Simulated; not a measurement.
# C2Se6F6Sn2, r2SCAN: a self-consistent calculation at fixed positions

Program: an electronic-structure code (development build), plane waves with its own PAW datasets. The cell is a known structure type with other elements put in, at an estimated volume. It was generated, and needn't be a real material.

## Input

Lengths are in Å, energies in eV and positions fractional. Keys for the starting density, mixing and convergence are left out.

```yaml
crystal:
  lattice:
    - [5.889868, 4.746189, 0.0]
    - [5.889868, -4.746189, 0.0]
    - [0.298945, 0.0, -6.292487]
  atoms:
    - { symbol: C, position: [0.3542, 0.3542, 0.2408] }
    - { symbol: C, position: [0.6458, 0.6458, 0.7592] }
    - { symbol: Se, position: [0.3005, 0.9488, 0.19383] }
    - { symbol: Se, position: [0.0512, 0.6995, 0.80617] }
    - { symbol: Se, position: [0.6995, 0.0512, 0.80617] }
    - { symbol: Se, position: [0.9488, 0.3005, 0.19383] }
    - { symbol: F, position: [0.37036, 0.37036, 0.0265] }
    - { symbol: F, position: [0.62964, 0.62964, 0.9735] }
    - { symbol: Se, position: [0.17275, 0.17275, 0.6389] }
    - { symbol: Se, position: [0.82725, 0.82725, 0.3611] }
    - { symbol: Sn, position: [0.19175, 0.19175, 0.31805] }
    - { symbol: Sn, position: [0.80825, 0.80825, 0.68195] }
    - { symbol: F, position: [0.52016, 0.29056, 0.3157] }
    - { symbol: F, position: [0.70944, 0.47984, 0.6843] }
    - { symbol: F, position: [0.47984, 0.70944, 0.6843] }
    - { symbol: F, position: [0.29056, 0.52016, 0.3157] }
kpoints:
  mp_grid: { grid: [3, 3, 3], shift: [0.5, 0.5, 0.0] }
magnetization:
  spin_polarized: false
scf:
  occupations: { method: fermi_dirac }
  lower_state_search: "off"
hamiltonian:
  pseudopotentials: { kind: paw }
  xc: r2scan
basis:
  ecutwfc: 500
```

## Result

- Free energy: -50281.0697 eV per cell, -3142.5669 eV per atom (its zero depends on the PAW datasets)
- Energy extrapolated to zero smearing: -50280.8165 eV per cell
- Valence electrons: 174
- k-points at the start of the run: 10
- Spin: not polarised

Electrons near each atom are the smooth valence density's integral over a sphere (radii in Å: C 1.06, Se 1.40, F 0.96, Sn 1.40). The spheres may overlap, only waves up to 11 Å⁻¹ are summed, and the values aren't ionic charges.

| Atom | Electrons |
|---|---|
| C 1 | 5.64 |
| C 2 | 5.64 |
| Se 3 | 15.34 |
| Se 4 | 15.34 |
| Se 5 | 15.34 |
| Se 6 | 15.34 |
| F 7 | 6.87 |
| F 8 | 6.87 |
| Se 9 | 15.34 |
| Se 10 | 15.34 |
| Sn 11 | 14.27 |
| Sn 12 | 14.27 |
| F 13 | 6.88 |
| F 14 | 6.88 |
| F 15 | 6.88 |
| F 16 | 6.88 |

Long-wave Fourier components of the smooth valence density, as its integral over the cell times exp(-iG·r), in electrons:

| h k l | d, Å | Re | Im |
|---|---|---|---|
| 0 1 0 | 7.388 | 11.6 | 0.00 |
| 1 0 0 | 7.388 | 11.6 | 0.00 |
| 0 0 1 | 6.293 | -5.72 | 0.00 |
| 1 1 0 | 5.883 | -26.0 | 0.00 |
| 0 1 1 | 4.862 | -40.2 | 0.00 |
| 1 0 1 | 4.862 | -40.2 | 0.00 |
| 1 -1 0 | 4.746 | 38.1 | 0.00 |
| 0 1 -1 | 4.721 | 24.2 | 0.00 |
| 1 0 -1 | 4.721 | 24.2 | 0.00 |
| 1 1 1 | 4.403 | -5.35 | 0.00 |
| 1 1 -1 | 4.199 | 27.7 | 0.00 |
| 1 -1 1 | 3.789 | -23.3 | 0.00 |
| 1 -1 -1 | 3.789 | -23.3 | 0.00 |
| 0 2 0 | 3.694 | -29.0 | 0.00 |

This state isn't known to be the ground state.
